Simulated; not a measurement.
# Ca2Sn2O6, r2SCAN with spin-orbit coupling: a self-consistent calculation at fixed positions

Program: an electronic-structure code (development build), plane waves with its own PAW datasets. The cell is strained, with displaced atoms. It was generated, and needn't be a real material.

## Input

Lengths are in Å, energies in eV and positions fractional. Keys for the starting density, mixing and convergence are left out.

```yaml
crystal:
  lattice:
    - [2.492713, -1.847192, -4.482715]
    - [-0.12968, 3.051232, -4.505563]
    - [3.538812, 1.723942, 4.570394]
  atoms:
    - { symbol: Ca, position: [0.356942, 0.383794, 0.113031] }
    - { symbol: Ca, position: [0.637946, 0.645094, 0.887416] }
    - { symbol: Sn, position: [0.141626, 0.137333, 0.452662] }
    - { symbol: Sn, position: [0.837304, 0.819039, 0.519577] }
    - { symbol: O, position: [0.561982, 0.924249, 0.692971] }
    - { symbol: O, position: [0.193184, 0.561295, 0.707682] }
    - { symbol: O, position: [0.992401, 0.176299, 0.724037] }
    - { symbol: O, position: [0.439104, 0.076019, 0.286971] }
    - { symbol: O, position: [0.805156, 0.434656, 0.277497] }
    - { symbol: O, position: [0.039671, 0.795547, 0.302892] }
kpoints:
  mp_grid: { grid: [4, 4, 4], shift: [0.5, 0.5, 0.5] }
magnetization:
  noncollinear: true
  spin_orbit: true
scf:
  occupations: { method: fermi_dirac }
hamiltonian:
  pseudopotentials: { kind: paw_fr }
  xc: r2scan
basis:
  ecutwfc: 500
```

## Result

- Free energy: -19117.9042 eV per cell, -1911.7904 eV per atom (its zero depends on the PAW datasets)
- Energy extrapolated to zero smearing: -19117.9042 eV per cell
- Valence electrons: 84
- k-points at the start of the run: 32
- Spin: spinor wavefunctions, with every site's spin moment under 0.01 μB

Electrons near each atom are the smooth valence density's integral over a sphere (radii in Å: Ca 1.40, Sn 1.40, O 0.95). The spheres may overlap, only waves up to 11 Å⁻¹ are summed, and the values aren't ionic charges.

| Atom | Electrons |
|---|---|
| Ca 1 | 8.66 |
| Ca 2 | 8.58 |
| Sn 3 | 12.91 |
| Sn 4 | 13.14 |
| O 5 | 5.83 |
| O 6 | 5.78 |
| O 7 | 5.79 |
| O 8 | 5.74 |
| O 9 | 5.85 |
| O 10 | 5.92 |

Long-wave Fourier components of the smooth valence density, as the integral over the cell of the density times exp(-iG·r), in electrons:

| h k l | d, Å | Re | Im |
|---|---|---|---|
| 0 0 1 | 5.066 | -18.0 | -1.89 |
| 1 0 0 | 4.582 | 7.11 | -0.43 |
| 1 1 -1 | 4.513 | 2.97 | 0.88 |
| 0 1 0 | 4.495 | 4.79 | 2.61 |
| 0 1 -1 | 4.124 | -9.88 | -2.46 |
| 1 0 -1 | 4.021 | -12.3 | 0.11 |
| 1 1 0 | 3.937 | -13.7 | -1.34 |
| 1 0 1 | 2.997 | -19.4 | -0.98 |
| 1 1 -2 | 2.993 | -19.4 | -0.32 |
| 0 1 1 | 2.910 | -22.2 | -1.90 |
| 1 -1 0 | 2.776 | 15.8 | -0.24 |
| 2 1 -1 | 2.725 | 13.0 | 2.67 |
| 1 2 -1 | 2.719 | 10.3 | 1.42 |
| 0 1 -2 | 2.617 | 6.69 | 0.20 |

This state isn't known to be the ground state.
